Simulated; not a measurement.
# F8Ba2Cu2, r2SCAN: a self-consistent calculation at fixed positions

Program: an electronic-structure code (development build), plane waves with its own PAW datasets. The cell matches entry 1534092 of the Crystallography Open Database, at 1.038 times its volume per atom.

## Input

Lengths are in Å, energies in eV and positions fractional. Keys for the starting density, mixing and convergence are left out.

```yaml
crystal:
  lattice:
    - [4.531203, 0.0, 0.0]
    - [2.265602, -7.07216, 0.0]
    - [0.0, 0.0, -5.619462]
  atoms:
    - { symbol: F, position: [0.9321, 0.1358, 0.965] }
    - { symbol: F, position: [0.0679, 0.8642, 0.465] }
    - { symbol: F, position: [0.4812, 0.0376, 0.6635] }
    - { symbol: F, position: [0.5188, 0.9624, 0.1635] }
    - { symbol: F, position: [0.302, 0.396, 0.7573] }
    - { symbol: F, position: [0.698, 0.604, 0.2573] }
    - { symbol: F, position: [0.3291, 0.3418, 0.245] }
    - { symbol: F, position: [0.6709, 0.6582, 0.745] }
    - { symbol: Ba, position: [0.137, 0.726, 0.0] }
    - { symbol: Ba, position: [0.863, 0.274, 0.5] }
    - { symbol: Cu, position: [0.4074, 0.1852, 0.9761] }
    - { symbol: Cu, position: [0.5926, 0.8148, 0.4761] }
kpoints:
  mp_grid: { grid: [4, 3, 3], shift: [0.5, 0.5, 0.0] }
magnetization:
  spin_polarized: false
scf:
  occupations: { method: fermi_dirac }
  lower_state_search: "off"
hamiltonian:
  pseudopotentials: { kind: paw }
  xc: r2scan
total_charge: -1
basis:
  ecutwfc: 500
```

## Result

- Free energy: -31674.6379 eV per cell, -2639.5532 eV per atom (its zero depends on the PAW datasets)
- Energy extrapolated to zero smearing: -31674.5784 eV per cell
- Valence electrons: 115
- k-points at the start of the run: 12
- Spin: not polarised

Electrons near each atom are the smooth valence density's integral over a sphere (radii in Å: F 0.96, Ba 1.40, Cu 1.40). The spheres may overlap, only waves up to 11 Å⁻¹ are summed, and the values aren't ionic charges.

| Atom | Electrons |
|---|---|
| F 1 | 6.73 |
| F 2 | 6.73 |
| F 3 | 6.78 |
| F 4 | 6.78 |
| F 5 | 6.76 |
| F 6 | 6.76 |
| F 7 | 6.77 |
| F 8 | 6.77 |
| Ba 9 | 7.33 |
| Ba 10 | 7.33 |
| Cu 11 | 19.11 |
| Cu 12 | 19.11 |

Long-wave Fourier components of the smooth valence density, as its integral over the cell times exp(-iG·r), in electrons:

| h k l | d, Å | Re | Im |
|---|---|---|---|
| 0 1 0 | 7.072 | 15.8 | 0.00 |
| 0 1 1 | 4.400 | 6.26 | -27.2 |
| 0 1 -1 | 4.400 | -6.26 | -27.2 |
| 1 0 0 | 4.315 | -31.2 | 0.00 |
| 1 1 0 | 4.315 | -31.2 | 0.00 |
| 0 2 0 | 3.536 | -22.5 | 0.00 |
| 1 0 1 | 3.422 | 3.43 | -18.4 |
| 1 0 -1 | 3.422 | -3.43 | -18.4 |
| 1 1 1 | 3.422 | -3.43 | 18.4 |
| 1 1 -1 | 3.422 | 3.43 | 18.4 |
| 1 2 0 | 3.267 | 12.2 | 0.00 |
| 1 -1 0 | 3.267 | 12.2 | 0.00 |
| 0 2 1 | 2.993 | 9.38 | -30.3 |
| 0 2 -1 | 2.993 | -9.38 | -30.3 |

This state isn't known to be the ground state.
